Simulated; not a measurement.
# PbC3O3, a composed functional: a self-consistent calculation at fixed positions

Program: an electronic-structure code (development build), plane waves with its own PAW datasets. The system is an isolated atom, molecule or cluster in a periodic box.

## Input

Lengths are in Å, energies in eV and positions fractional. Keys for the starting density, mixing and convergence are left out.

```yaml
crystal:
  lattice:
    - [14.141352, 0.0, 0.0]
    - [0.0, 15.33239, 0.0]
    - [0.0, 0.0, 12.854822]
  atoms:
    - { symbol: Pb, position: [0.548728459, 0.480652937, 0.500201428] }
    - { symbol: C, position: [0.626256, 0.369378169, 0.414267527] }
    - { symbol: O, position: [0.661352019, 0.312341415, 0.372540396] }
    - { symbol: C, position: [0.610547026, 0.615710865, 0.495585035] }
    - { symbol: O, position: [0.640710214, 0.687658585, 0.494215736] }
    - { symbol: C, position: [0.408366301, 0.451436702, 0.585712306] }
    - { symbol: O, position: [0.338647981, 0.440447207, 0.627459604] }
kpoints:
  mp_grid: { grid: [1, 1, 1], shift: [0.0, 0.0, 0.0] }
magnetization:
  spin_polarized: false
scf:
  occupations: { method: fermi_dirac }
  lower_state_search: "off"
hamiltonian:
  pseudopotentials: { kind: paw }
  xc: { exchange: r2scan, correlation: pbe }
basis:
  ecutwfc: 500
```

## Result

- Free energy: -14370.3782 eV per cell, -2052.9112 eV per atom (its zero depends on the PAW datasets)
- Energy extrapolated to zero smearing: -14370.3769 eV per cell
- Valence electrons: 44
- k-points at the start of the run: 1
- Spin: not polarised

Electrons near each atom are the smooth valence density's integral over a sphere (radii in Å: Pb 1.40, C 1.06, O 0.95). The spheres may overlap, only waves up to 11 Å⁻¹ are summed, and the values aren't ionic charges.

| Atom | Electrons |
|---|---|
| Pb 1 | 12.20 |
| C 2 | 4.81 |
| O 3 | 6.01 |
| C 4 | 4.61 |
| O 5 | 5.93 |
| C 6 | 4.84 |
| O 7 | 6.02 |

Long-wave Fourier components of the smooth valence density, as its integral over the cell times exp(-iG·r), in electrons:

| h k l | d, Å | Re | Im |
|---|---|---|---|
| 0 1 0 | 15.332 | -32.8 | -5.22 |
| 1 0 0 | 14.141 | -31.8 | 11.8 |
| 0 0 1 | 12.855 | -37.9 | -0.31 |
| 1 1 0 | 10.395 | 23.7 | -1.58 |
| 1 -1 0 | 10.395 | 26.1 | -7.60 |
| 0 1 1 | 9.851 | 25.7 | -0.49 |
| 0 1 -1 | 9.851 | 31.4 | 4.91 |
| 1 0 1 | 9.512 | 37.8 | -11.4 |
| 1 0 -1 | 9.512 | 18.5 | -11.4 |
| 1 1 1 | 8.083 | -25.0 | -0.03 |
| 1 1 -1 | 8.083 | -15.0 | 7.86 |
| 1 -1 1 | 8.083 | -32.4 | 13.8 |
| 1 -1 -1 | 8.083 | -16.4 | -0.72 |
| 0 2 0 | 7.666 | 11.4 | 9.02 |

This state isn't known to be the ground state.
